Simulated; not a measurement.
# As2Sr2Ag2, HSE06: a self-consistent calculation at fixed positions

Program: an electronic-structure code (development build), plane waves with its own PAW datasets. The cell is a known structure type with other elements put in, at an estimated volume. It was generated, and needn't be a real material.

## Input

Lengths are in Å, energies in eV and positions fractional. Keys for the starting density, mixing and convergence are left out.

```yaml
crystal:
  lattice:
    - [4.557294, 0.0, 0.0]
    - [-2.278647, 3.946737, 0.0]
    - [0.0, 0.0, 8.506812]
  atoms:
    - { symbol: As, position: [0.3333, 0.6667, 0.25] }
    - { symbol: As, position: [0.6666, 0.3333, 0.75] }
    - { symbol: Sr, position: [0.0, 0.0, 0.0] }
    - { symbol: Sr, position: [0.0, 0.0, 0.5] }
    - { symbol: Ag, position: [0.3333, 0.6667, 0.75] }
    - { symbol: Ag, position: [0.6666, 0.3333, 0.25] }
kpoints:
  mp_grid: { grid: [3, 3, 1], shift: [0, 0, 0] }
magnetization:
  spin_polarized: false
scf:
  occupations: { method: methfessel_paxton, width: 0.04 }
hamiltonian:
  pseudopotentials: { kind: paw }
  xc: hse06
basis:
  ecutwfc: 420
```

## Result

The hybrid ran on the mesh above. Its free energy and density were then corrected to a 5×5×2 mesh, by adding the change that a PBE run showed between the two meshes.

- Free energy: -32000.9278 eV per cell, -5333.4880 eV per atom (its zero depends on the PAW datasets)
- Valence electrons: 88
- k-points at the start of the run: 4
- Spin: not polarised

Electrons near each atom are the smooth valence density's integral over a sphere (radii in Å: As 1.40, Sr 1.40, Ag 1.40). The spheres may overlap, only waves up to 11 Å⁻¹ are summed, and the values aren't ionic charges.

| Atom | Electrons |
|---|---|
| As 1 | 14.11 |
| As 2 | 14.11 |
| Sr 3 | 7.97 |
| Sr 4 | 7.97 |
| Ag 5 | 18.17 |
| Ag 6 | 18.17 |

Long-wave Fourier components of the smooth valence density, as its integral over the cell times exp(-iG·r), in electrons:

| h k l | d, Å | Re | Im |
|---|---|---|---|
| 0 0 2 | 4.253 | -42.2 | 0.00 |
| 0 1 0 | 3.947 | -14.6 | 0.00 |
| 1 0 0 | 3.947 | -14.7 | -0.01 |
| 1 -1 0 | 3.947 | -14.7 | -0.01 |
| 0 1 1 | 3.580 | -4.99 | 0.00 |
| 0 1 -1 | 3.580 | 4.99 | 0.00 |
| 1 0 1 | 3.580 | 4.99 | 0.00 |
| 1 0 -1 | 3.580 | -4.99 | 0.00 |
| 1 -1 1 | 3.580 | -4.99 | 0.00 |
| 1 -1 -1 | 3.580 | 4.99 | 0.00 |
| 0 1 2 | 2.893 | 31.0 | 0.00 |
| 0 1 -2 | 2.893 | 31.0 | 0.00 |
| 1 0 2 | 2.893 | 30.9 | 0.01 |
| 1 0 -2 | 2.893 | 30.9 | 0.01 |

This state isn't known to be the ground state.
